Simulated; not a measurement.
# PdI2Cs2Br4, PBE: a self-consistent calculation at fixed positions

Program: an electronic-structure code (development build), plane waves with its own PAW datasets. The cell is a slab in vacuum. It was generated, and needn't be a real material.

## Input

Lengths are in Å, energies in eV and positions fractional. Keys for the starting density, mixing and convergence are left out.

```yaml
crystal:
  lattice:
    - [12.375263, 0.0, 0.0]
    - [-0.299051, -7.900479, 0.0]
    - [0.0, 0.0, 10.893975]
  atoms:
    - { symbol: Pd, position: [0.435084, 0.694686, 0.259033] }
    - { symbol: I, position: [0.393034, 0.955379, 0.057721] }
    - { symbol: I, position: [0.930482, 0.823623, 0.19903] }
    - { symbol: Cs, position: [0.658424, 0.203055, 0.301809] }
    - { symbol: Cs, position: [0.168136, 0.206751, 0.290716] }
    - { symbol: Br, position: [0.603524, 0.624417, 0.286597] }
    - { symbol: Br, position: [0.905264, 0.296049, 0.105559] }
    - { symbol: Br, position: [0.189679, 0.70033, 0.264216] }
    - { symbol: Br, position: [0.399146, 0.449825, 0.137808] }
kpoints:
  mp_grid: { grid: [2, 3, 1], shift: [0.5, 0.5, 0.0] }
magnetization:
  spin_polarized: false
scf:
  occupations: { method: fermi_dirac, width: 0.0682 }
  lower_state_search: "off"
hamiltonian:
  pseudopotentials: { kind: paw }
  xc: pbe
basis:
  ecutwfc: 420
```

## Result

- Free energy: -44477.1327 eV per cell, -4941.9036 eV per atom (its zero depends on the PAW datasets)
- Energy extrapolated to zero smearing: -44477.0484 eV per cell
- Valence electrons: 98
- k-points at the start of the run: 3
- Spin: not polarised

Electrons near each atom are the smooth valence density's integral over a sphere (radii in Å: Pd 1.40, I 1.40, Cs 1.40, Br 1.40). The spheres may overlap, only waves up to 11 Å⁻¹ are summed, and the values aren't ionic charges.

| Atom | Electrons |
|---|---|
| Pd 1 | 17.26 |
| I 2 | 14.98 |
| I 3 | 14.92 |
| Cs 4 | 6.67 |
| Cs 5 | 6.66 |
| Br 6 | 6.25 |
| Br 7 | 5.90 |
| Br 8 | 5.91 |
| Br 9 | 6.04 |

Long-wave Fourier components of the smooth valence density, as its integral over the cell times exp(-iG·r), in electrons:

| h k l | d, Å | Re | Im |
|---|---|---|---|
| 1 0 0 | 12.366 | -16.9 | -12.8 |
| 0 0 1 | 10.894 | 22.6 | -75.9 |
| 1 0 1 | 8.175 | -11.0 | 2.68 |
| 1 0 -1 | 8.175 | 2.95 | -16.5 |
| 0 1 0 | 7.901 | 6.25 | 22.6 |
| 1 -1 0 | 6.775 | -2.17 | 6.82 |
| 1 1 0 | 6.546 | 13.0 | -11.6 |
| 0 1 1 | 6.396 | 32.7 | 5.22 |
| 0 1 -1 | 6.396 | -10.6 | 2.16 |
| 2 0 0 | 6.183 | 19.0 | 27.2 |
| 1 -1 1 | 5.753 | -0.69 | -11.3 |
| 1 -1 -1 | 5.753 | -18.2 | 1.53 |
| 1 1 1 | 5.611 | -8.90 | -22.7 |
| 1 1 -1 | 5.611 | -2.44 | 9.37 |

This state isn't known to be the ground state.
